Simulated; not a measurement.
# NH3, a composed functional: a self-consistent calculation at fixed positions

Program: an electronic-structure code (development build), plane waves with its own PAW datasets. The system is an isolated atom, molecule or cluster in a periodic box.

## Input

Lengths are in Å, energies in eV and positions fractional. Keys for the starting density, mixing and convergence are left out.

```yaml
crystal:
  lattice:
    - [12.059027, 0.0, 0.0]
    - [0.0, 11.973914, 0.0]
    - [0.0, 0.0, 12.207239]
  atoms:
    - { symbol: "N", position: [0.481504765, 0.527414761, 0.516542524] }
    - { symbol: H, position: [0.503269323, 0.549149374, 0.442233202] }
    - { symbol: H, position: [0.55233151, 0.519279167, 0.557766798] }
    - { symbol: H, position: [0.44766849, 0.450850626, 0.514131791] }
kpoints:
  mp_grid: { grid: [1, 1, 1], shift: [0.0, 0.0, 0.0] }
magnetization:
  spin_polarized: false
scf:
  occupations: { method: fixed }
  lower_state_search: "off"
hamiltonian:
  pseudopotentials: { kind: paw }
  xc: { exchange: slater, correlation: lda }
basis:
  ecutwfc: 420
```

## Result

- Free energy: -421.3907 eV per cell, -105.3477 eV per atom (its zero depends on the PAW datasets)
- Valence electrons: 8
- k-points at the start of the run: 1
- Spin: not polarised

Electrons near each atom are the smooth valence density's integral over a sphere (radii in Å: N 1.02, H 0.66). The spheres may overlap, only waves up to 11 Å⁻¹ are summed, and the values aren't ionic charges.

| Atom | Electrons |
|---|---|
| N 1 | 5.50 |
| H 2 | 1.03 |
| H 3 | 0.99 |
| H 4 | 0.98 |

Long-wave Fourier components of the smooth valence density, as its integral over the cell times exp(-iG·r), in electrons:

| h k l | d, Å | Re | Im |
|---|---|---|---|
| 0 0 1 | 12.207 | -7.65 | 0.65 |
| 1 0 0 | 12.059 | -7.65 | -0.64 |
| 0 1 0 | 11.974 | -7.60 | 1.05 |
| 1 0 1 | 8.579 | 7.34 | 0.02 |
| 1 0 -1 | 8.579 | 7.28 | 1.24 |
| 0 1 1 | 8.548 | 7.21 | -1.62 |
| 0 1 -1 | 8.548 | 7.32 | -0.37 |
| 1 1 0 | 8.497 | 7.31 | -0.42 |
| 1 -1 0 | 8.497 | 7.22 | 1.61 |
| 1 1 1 | 6.974 | -6.97 | 0.97 |
| 1 1 -1 | 6.974 | -7.02 | -0.21 |
| 1 -1 1 | 6.974 | -6.99 | -0.97 |
| 1 -1 -1 | 6.974 | -6.83 | -2.14 |
| 0 0 2 | 6.104 | 6.69 | -1.18 |

This state isn't known to be the ground state.
